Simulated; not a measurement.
# Na2P2F10, a composed functional: a self-consistent calculation at fixed positions

Program: an electronic-structure code (development build), plane waves with its own PAW datasets. The cell is a known structure type with other elements put in, at an estimated volume, with no exact symmetry. It was generated, and needn't be a real material.

## Input

Lengths are in Å, energies in eV and positions fractional. Keys for the starting density, mixing and convergence are left out.

```yaml
crystal:
  lattice:
    - [3.99588328, 3.90875082, -0.22608338]
    - [4.04767241, -3.96191439, -0.12439497]
    - [4.06236781, 0.06558003, -7.49942067]
  atoms:
    - { symbol: Na, position: [0.760987, 0.260997, 0.489151] }
    - { symbol: Na, position: [0.210096, 0.792188, 0.985377] }
    - { symbol: P, position: [0.856753, 0.626167, 0.76191] }
    - { symbol: P, position: [0.599319, 0.893101, 0.289688] }
    - { symbol: F, position: [0.021821, 0.40098, 0.268837] }
    - { symbol: F, position: [0.446318, 0.108234, 0.744895] }
    - { symbol: F, position: [0.888328, 0.824715, 0.582575] }
    - { symbol: F, position: [0.883996, 0.922404, 0.111344] }
    - { symbol: F, position: [0.085892, 0.551852, 0.848688] }
    - { symbol: F, position: [0.568886, 0.081255, 0.351164] }
    - { symbol: F, position: [0.781809, 0.371664, 0.754128] }
    - { symbol: F, position: [0.349171, 0.822302, 0.215482] }
    - { symbol: F, position: [0.520682, 0.499357, 0.976341] }
    - { symbol: F, position: [0.547058, 0.526759, 0.47228] }
kpoints:
  mp_grid: { grid: [4, 4, 3], shift: [0.0, 0.5, 0.0] }
magnetization:
  spin_polarized: false
scf:
  occupations: { method: fermi_dirac }
  lower_state_search: "off"
hamiltonian:
  pseudopotentials: { kind: paw }
  xc: { exchange: r2scan, correlation: pbesol }
basis:
  ecutwfc: 500
```

## Result

- Free energy: -12612.5993 eV per cell, -900.9000 eV per atom (its zero depends on the PAW datasets)
- Energy extrapolated to zero smearing: -12612.4802 eV per cell
- Valence electrons: 98
- k-points at the start of the run: 24
- Spin: not polarised

Electrons near each atom are the smooth valence density's integral over a sphere (radii in Å: Na 1.40, P 1.39, F 0.96). The spheres may overlap, only waves up to 11 Å⁻¹ are summed, and the values aren't ionic charges.

| Atom | Electrons |
|---|---|
| Na 1 | 9.33 |
| Na 2 | 8.50 |
| P 3 | 8.23 |
| P 4 | 8.14 |
| F 5 | 6.76 |
| F 6 | 6.71 |
| F 7 | 6.89 |
| F 8 | 6.77 |
| F 9 | 6.75 |
| F 10 | 7.03 |
| F 11 | 6.86 |
| F 12 | 6.66 |
| F 13 | 6.65 |
| F 14 | 6.66 |

Long-wave Fourier components of the smooth valence density, as its integral over the cell times exp(-iG·r), in electrons:

| h k l | d, Å | Re | Im |
|---|---|---|---|
| 0 0 1 | 7.314 | -0.65 | -0.61 |
| 1 0 1 | 5.312 | 2.79 | -16.3 |
| 0 1 1 | 5.310 | 1.98 | 3.83 |
| 0 1 0 | 5.253 | -5.26 | 5.67 |
| 1 0 0 | 5.128 | -3.64 | 12.7 |
| 1 1 1 | 4.021 | 0.31 | -1.22 |
| 1 -1 0 | 3.934 | -21.0 | -8.51 |
| 1 0 2 | 3.773 | 0.02 | -4.83 |
| 0 1 2 | 3.724 | 4.02 | -5.62 |
| 0 1 -1 | 3.666 | -5.88 | 24.8 |
| 0 0 2 | 3.657 | -1.55 | 6.75 |
| 1 1 2 | 3.599 | 37.3 | 2.10 |
| 1 0 -1 | 3.581 | 9.23 | -22.6 |
| 1 -1 1 | 3.503 | 18.2 | 1.06 |

This state isn't known to be the ground state.
